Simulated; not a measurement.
# VPt2, r2SCAN: a self-consistent calculation at fixed positions

Program: an electronic-structure code (development build), plane waves with its own PAW datasets. The cell is a known structure type with other elements put in, then strained and with its atoms displaced. It was generated, and needn't be a real material.

## Input

Lengths are in Å, energies in eV and positions fractional. Keys for the starting density, mixing and convergence are left out.

```yaml
crystal:
  lattice:
    - [-0.089514, 2.889194, 2.826657]
    - [2.756841, -0.226935, 2.964078]
    - [2.523955, 2.79373, 0.005951]
  atoms:
    - { symbol: V, position: [0.968742, 0.983208, 0.981734] }
    - { symbol: Pt, position: [0.289168, 0.230026, 0.218382] }
    - { symbol: Pt, position: [0.790086, 0.670978, 0.728773] }
kpoints:
  mp_grid: { grid: [6, 5, 6], shift: [0.0, 0.0, 0.5] }
magnetization:
  spin_polarized: false
scf:
  occupations: { method: fermi_dirac }
  lower_state_search: "off"
hamiltonian:
  pseudopotentials: { kind: paw }
  xc: r2scan
basis:
  ecutwfc: 500
```

## Result

- Free energy: -27990.7603 eV per cell, -9330.2534 eV per atom (its zero depends on the PAW datasets)
- Energy extrapolated to zero smearing: -27990.7149 eV per cell
- Valence electrons: 49
- k-points at the start of the run: 90
- Spin: not polarised

Electrons near each atom are the smooth valence density's integral over a sphere (radii in Å: V 1.40, Pt 1.40). The spheres may overlap, only waves up to 11 Å⁻¹ are summed, and the values aren't ionic charges.

| Atom | Electrons |
|---|---|
| V 1 | 13.13 |
| Pt 2 | 17.40 |
| Pt 3 | 17.38 |

Long-wave Fourier components of the smooth valence density, as its integral over the cell times exp(-iG·r), in electrons:

| h k l | d, Å | Re | Im |
|---|---|---|---|
| 0 1 0 | 3.506 | 4.83 | -0.42 |
| 1 0 0 | 3.291 | 8.73 | 1.72 |
| 1 1 1 | 3.155 | 11.1 | 4.25 |
| 0 0 1 | 3.133 | 9.19 | 1.11 |
| 1 0 1 | 2.938 | -13.4 | 4.32 |
| 1 1 0 | 2.888 | -12.8 | 1.16 |
| 0 1 1 | 2.670 | -9.48 | -7.12 |
| 0 1 -1 | 2.103 | 19.3 | 1.89 |
| 1 -1 0 | 2.097 | 17.5 | -6.67 |
| 2 1 1 | 2.019 | 17.5 | 3.02 |
| 1 2 1 | 2.009 | 15.4 | 9.08 |
| 1 0 -1 | 1.915 | 16.2 | -4.32 |
| 1 1 2 | 1.874 | 14.9 | 6.95 |
| 1 -1 1 | 1.845 | 7.12 | 0.17 |

This state isn't known to be the ground state.
